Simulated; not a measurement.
# VO2Li, a composed functional: a self-consistent calculation at fixed positions

Program: an electronic-structure code (development build), plane waves with its own PAW datasets. The cell matches entry 1529719 of the Crystallography Open Database, at 0.964 times its volume per atom.

## Input

Lengths are in Å, energies in eV and positions fractional. Keys for the starting density, mixing and convergence are left out.

```yaml
crystal:
  lattice:
    - [1.40147934, 0.80914649, 4.86486658]
    - [-1.40147934, 0.80914649, 4.86486658]
    - [0.0, -1.61829298, 4.86486658]
  atoms:
    - { symbol: V, position: [0.5, 0.5, 0.5], spin: 2.0 }
    - { symbol: O, position: [0.2418, 0.2418, 0.2418] }
    - { symbol: O, position: [0.7582, 0.7582, 0.7582] }
    - { symbol: Li, position: [0.0, 0.0, 0.0] }
kpoints:
  mp_grid: { grid: [7, 7, 7], shift: [0, 0, 0] }
magnetization:
  spin_polarized: true
scf:
  occupations: { method: fermi_dirac, width: 0.0129 }
hamiltonian:
  pseudopotentials: { kind: paw }
  xc:
    exchange: pbe
    correlation: pbe
    exx: { coeff: 0.439, omega: 0.337 }
basis:
  ecutwfc: 420
```

## Result

- Free energy: -4254.9192 eV per cell, -1063.7298 eV per atom (its zero depends on the PAW datasets)
- Energy extrapolated to zero smearing: -4254.9192 eV per cell
- Valence electrons: 28
- k-points at the start of the run: 44
- Spin: collinear
- Total spin moment of the cell: about 2.0 μB

Electrons near each atom are the smooth valence density's integral over a sphere (radii in Å: V 1.40, O 0.95, Li 1.40). The spheres may overlap, only waves up to 11 Å⁻¹ are summed, and the values aren't ionic charges. The spin moments are the program's own, from other spheres that don't overlap.

| Atom | Electrons | Spin moment, μB |
|---|---|---|
| V 1 | 13.44 | 1.51 |
| O 2 | 5.91 | 0.04 |
| O 3 | 5.91 | 0.04 |
| Li 4 | 3.48 | 0.00 |

Long-wave Fourier components of the smooth valence density, as its integral over the cell times exp(-iG·r), in electrons:

| h k l | d, Å | Re | Im |
|---|---|---|---|
| 1 1 1 | 4.865 | -9.90 | 0.00 |
| 2 2 2 | 2.432 | 1.37 | 0.00 |
| 0 1 0 | 2.394 | -4.78 | 0.00 |
| 1 0 0 | 2.394 | -4.78 | 0.00 |
| 0 0 1 | 2.394 | -4.78 | 0.00 |
| 0 1 1 | 2.303 | 0.96 | 0.00 |
| 1 0 1 | 2.303 | 0.96 | 0.00 |
| 1 1 0 | 2.303 | 0.96 | 0.00 |
| 1 1 2 | 2.021 | 13.4 | 0.00 |
| 1 2 1 | 2.021 | 13.4 | 0.00 |
| 2 1 1 | 2.021 | 13.4 | 0.00 |
| 1 2 2 | 1.866 | -2.46 | 0.00 |
| 2 1 2 | 1.866 | -2.46 | 0.00 |
| 2 2 1 | 1.866 | -2.46 | 0.00 |

This state isn't known to be the ground state.
